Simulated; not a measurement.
# MgAlSb5, a composed functional: a self-consistent calculation at fixed positions

Program: an electronic-structure code (development build), plane waves with its own PAW datasets. The cell is a known structure type with other elements put in, at an estimated volume, with no exact symmetry. It was generated, and needn't be a real material.

## Input

Lengths are in Å, energies in eV and positions fractional. Keys for the starting density, mixing and convergence are left out.

```yaml
crystal:
  lattice:
    - [0.09648157, -0.00586694, 4.47070627]
    - [4.72283918, -3.94264177, 2.33938218]
    - [4.43712437, 3.71802048, -2.14146315]
  atoms:
    - { symbol: Mg, position: [0.982514, 0.033726, 0.960513] }
    - { symbol: Al, position: [0.977896, 0.512131, 0.511432] }
    - { symbol: Sb, position: [0.050146, 0.718347, 0.748887] }
    - { symbol: Sb, position: [0.973899, 0.257972, 0.241855] }
    - { symbol: Sb, position: [0.443881, 0.495431, 0.460834] }
    - { symbol: Sb, position: [0.749923, 0.787431, 0.252672] }
    - { symbol: Sb, position: [0.166837, 0.229603, 0.753571] }
kpoints:
  mp_grid: { grid: [5, 3, 3], shift: [0.0, 0.0, 0.0] }
magnetization:
  spin_polarized: false
scf:
  occupations: { method: tetrahedron }
  lower_state_search: "off"
hamiltonian:
  pseudopotentials: { kind: paw }
  xc: { exchange: { pbe: 0.62, rpw86: 0.38 }, correlation: lyp }
basis:
  ecutwfc: 420
```

## Result

- Free energy: -34951.3489 eV per cell, -4993.0498 eV per atom (its zero depends on the PAW datasets)
- Valence electrons: 88
- k-points at the start of the run: 23
- Spin: not polarised

Electrons near each atom are the smooth valence density's integral over a sphere (radii in Å: Mg 1.40, Al 1.40, Sb 1.40). The spheres may overlap, only waves up to 11 Å⁻¹ are summed, and the values aren't ionic charges.

| Atom | Electrons |
|---|---|
| Mg 1 | 9.70 |
| Al 2 | 5.01 |
| Sb 3 | 13.60 |
| Sb 4 | 13.41 |
| Sb 5 | 13.63 |
| Sb 6 | 13.52 |
| Sb 7 | 13.67 |

Long-wave Fourier components of the smooth valence density, as its integral over the cell times exp(-iG·r), in electrons:

| h k l | d, Å | Re | Im |
|---|---|---|---|
| 0 1 0 | 6.014 | -4.72 | -2.60 |
| 0 0 1 | 5.730 | -5.07 | -0.71 |
| 0 1 1 | 4.573 | 20.9 | -0.88 |
| 1 1 0 | 4.084 | -0.11 | -0.99 |
| 1 0 -1 | 3.948 | -7.38 | -5.54 |
| 1 1 -1 | 3.859 | 10.4 | -6.71 |
| 1 0 0 | 3.856 | 25.1 | -2.81 |
| 0 1 -1 | 3.824 | 18.8 | -4.14 |
| 1 2 0 | 3.044 | -29.1 | -8.81 |
| 0 2 0 | 3.007 | -17.6 | -3.36 |
| 1 1 1 | 2.966 | -9.52 | -3.33 |
| 1 -1 -1 | 2.930 | -15.9 | 3.38 |
| 0 2 1 | 2.881 | 7.81 | -3.80 |
| 0 0 2 | 2.865 | -20.1 | 6.98 |

This state isn't known to be the ground state.
